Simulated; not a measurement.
# Y2S6Cu2Ba2, PBE: a self-consistent calculation at fixed positions

Program: an electronic-structure code (development build), plane waves with its own PAW datasets. The cell is a known structure type with other elements put in, then strained and with its atoms displaced. It was generated, and needn't be a real material.

## Input

Lengths are in Å, energies in eV and positions fractional. Keys for the starting density, mixing and convergence are left out.

```yaml
crystal:
  lattice:
    - [4.195761, 0.064609, 0.00897]
    - [1.990961, -6.660185, 0.020379]
    - [-0.022507, 0.024097, -9.952157]
  atoms:
    - { symbol: "Y", position: [0.004349, 0.003808, 0.991315] }
    - { symbol: "Y", position: [0.015459, 0.997999, 0.507574] }
    - { symbol: S, position: [0.642877, 0.719624, 0.954796] }
    - { symbol: S, position: [0.37508, 0.272443, 0.440996] }
    - { symbol: S, position: [0.3721, 0.2843, 0.032614] }
    - { symbol: S, position: [0.627081, 0.729116, 0.546347] }
    - { symbol: Cu, position: [0.510318, 0.938213, 0.75468] }
    - { symbol: Cu, position: [0.490679, 0.072901, 0.259457] }
    - { symbol: S, position: [0.060344, 0.84189, 0.234752] }
    - { symbol: S, position: [0.918872, 0.151045, 0.753344] }
    - { symbol: Ba, position: [0.250132, 0.51776, 0.74866] }
    - { symbol: Ba, position: [0.751238, 0.493493, 0.260501] }
kpoints:
  mp_grid: { grid: [5, 3, 2], shift: [0.0, 0.0, 0.0] }
magnetization:
  spin_polarized: false
scf:
  occupations: { method: fermi_dirac }
  lower_state_search: "off"
hamiltonian:
  pseudopotentials: { kind: paw }
  xc: pbe
basis:
  ecutwfc: 420
```

## Result

- Free energy: -38278.7474 eV per cell, -3189.8956 eV per atom (its zero depends on the PAW datasets)
- Energy extrapolated to zero smearing: -38278.7472 eV per cell
- Valence electrons: 116
- k-points at the start of the run: 16
- Spin: not polarised

Electrons near each atom are the smooth valence density's integral over a sphere (radii in Å: Y 1.40, S 1.32, Cu 1.40, Ba 1.40). The spheres may overlap, only waves up to 11 Å⁻¹ are summed, and the values aren't ionic charges.

| Atom | Electrons |
|---|---|
| Y 1 | 8.86 |
| Y 2 | 8.81 |
| S 3 | 5.33 |
| S 4 | 5.41 |
| S 5 | 5.30 |
| S 6 | 5.36 |
| Cu 7 | 18.45 |
| Cu 8 | 18.47 |
| S 9 | 5.38 |
| S 10 | 5.46 |
| Ba 11 | 7.36 |
| Ba 12 | 7.37 |

Long-wave Fourier components of the smooth valence density, as the integral over the cell of the density times exp(-iG·r), in electrons:

| h k l | d, Å | Re | Im |
|---|---|---|---|
| 0 0 1 | 9.952 | -0.22 | 1.06 |
| 0 1 0 | 6.690 | 37.6 | -0.53 |
| 0 1 -1 | 5.565 | 12.5 | -1.15 |
| 0 1 1 | 5.540 | -13.1 | 2.05 |
| 0 0 2 | 4.976 | -24.6 | 4.43 |
| 1 0 0 | 4.038 | -22.3 | -0.03 |
| 0 1 -2 | 4.002 | -14.4 | -1.07 |
| 0 1 2 | 3.983 | -9.55 | 2.21 |
| 1 1 0 | 3.967 | -18.6 | 1.12 |
| 1 0 -1 | 3.746 | -0.43 | -0.26 |
| 1 0 1 | 3.738 | 2.60 | 0.70 |
| 1 1 -1 | 3.692 | -7.95 | -0.30 |
| 1 1 1 | 3.678 | 9.41 | 1.28 |
| 0 2 0 | 3.345 | 25.7 | -2.01 |

This state isn't known to be the ground state.
